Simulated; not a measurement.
# W4Se8, PBE: a self-consistent calculation at fixed positions

Program: an electronic-structure code (development build), plane waves with its own PAW datasets. The cell is disordered. It was generated, and needn't be a real material.

## Input

Lengths are in Å, energies in eV and positions fractional. Keys for the starting density, mixing and convergence are left out.

```yaml
crystal:
  lattice:
    - [6.004994, -0.053696, 0.509796]
    - [0.744782, 6.993878, 0.897071]
    - [0.06064, 0.30018, 6.47829]
  atoms:
    - { symbol: W, position: [0.092455, 0.357206, 0.408851] }
    - { symbol: W, position: [0.420676, 0.941925, 0.097801] }
    - { symbol: W, position: [0.030246, 0.272222, 0.912248] }
    - { symbol: W, position: [0.611257, 0.244719, 0.357336] }
    - { symbol: Se, position: [0.53902, 0.343131, 0.909636] }
    - { symbol: Se, position: [0.890884, 0.88387, 0.947374] }
    - { symbol: Se, position: [0.979032, 0.948781, 0.322419] }
    - { symbol: Se, position: [0.033461, 0.672142, 0.650825] }
    - { symbol: Se, position: [0.31098, 0.957634, 0.56087] }
    - { symbol: Se, position: [0.601448, 0.710641, 0.775802] }
    - { symbol: Se, position: [0.219345, 0.60588, 0.014855] }
    - { symbol: Se, position: [0.709819, 0.668949, 0.377054] }
kpoints:
  mp_grid: { grid: [3, 3, 3], shift: [0.5, 0.5, 0.0] }
magnetization:
  spin_polarized: false
scf:
  occupations: { method: fermi_dirac }
  lower_state_search: "off"
hamiltonian:
  pseudopotentials: { kind: paw }
  xc: pbe
basis:
  ecutwfc: 420
```

## Result

- Free energy: -85275.7986 eV per cell, -7106.3165 eV per atom (its zero depends on the PAW datasets)
- Energy extrapolated to zero smearing: -85275.5678 eV per cell
- Valence electrons: 184
- k-points at the start of the run: 14
- Spin: not polarised

Electrons near each atom are the smooth valence density's integral over a sphere (radii in Å: W 1.40, Se 1.40). The spheres may overlap, only waves up to 11 Å⁻¹ are summed, and the values aren't ionic charges.

| Atom | Electrons |
|---|---|
| W 1 | 11.86 |
| W 2 | 11.89 |
| W 3 | 11.84 |
| W 4 | 11.82 |
| Se 5 | 14.86 |
| Se 6 | 15.00 |
| Se 7 | 14.99 |
| Se 8 | 15.06 |
| Se 9 | 14.91 |
| Se 10 | 15.03 |
| Se 11 | 14.99 |
| Se 12 | 14.93 |

Long-wave Fourier components of the smooth valence density, as its integral over the cell times exp(-iG·r), in electrons:

| h k l | d, Å | Re | Im |
|---|---|---|---|
| 0 1 0 | 6.954 | 4.20 | 25.6 |
| 0 0 1 | 6.369 | 6.41 | 3.04 |
| 1 0 0 | 5.975 | 9.65 | -0.17 |
| 0 1 1 | 5.137 | -18.1 | -17.0 |
| 1 1 0 | 4.754 | -3.69 | 5.08 |
| 1 0 1 | 4.534 | -3.55 | -6.03 |
| 0 1 -1 | 4.353 | 7.41 | 9.27 |
| 1 -1 0 | 4.338 | 9.75 | -11.0 |
| 1 0 -1 | 4.200 | -11.6 | 0.46 |
| 1 1 1 | 4.172 | 18.6 | 16.6 |
| 1 -1 -1 | 3.667 | 1.84 | 21.0 |
| 1 1 -1 | 3.527 | 12.9 | 24.7 |
| 1 -1 1 | 3.509 | 3.36 | 17.7 |
| 0 2 0 | 3.477 | -16.1 | 14.2 |

This state isn't known to be the ground state.
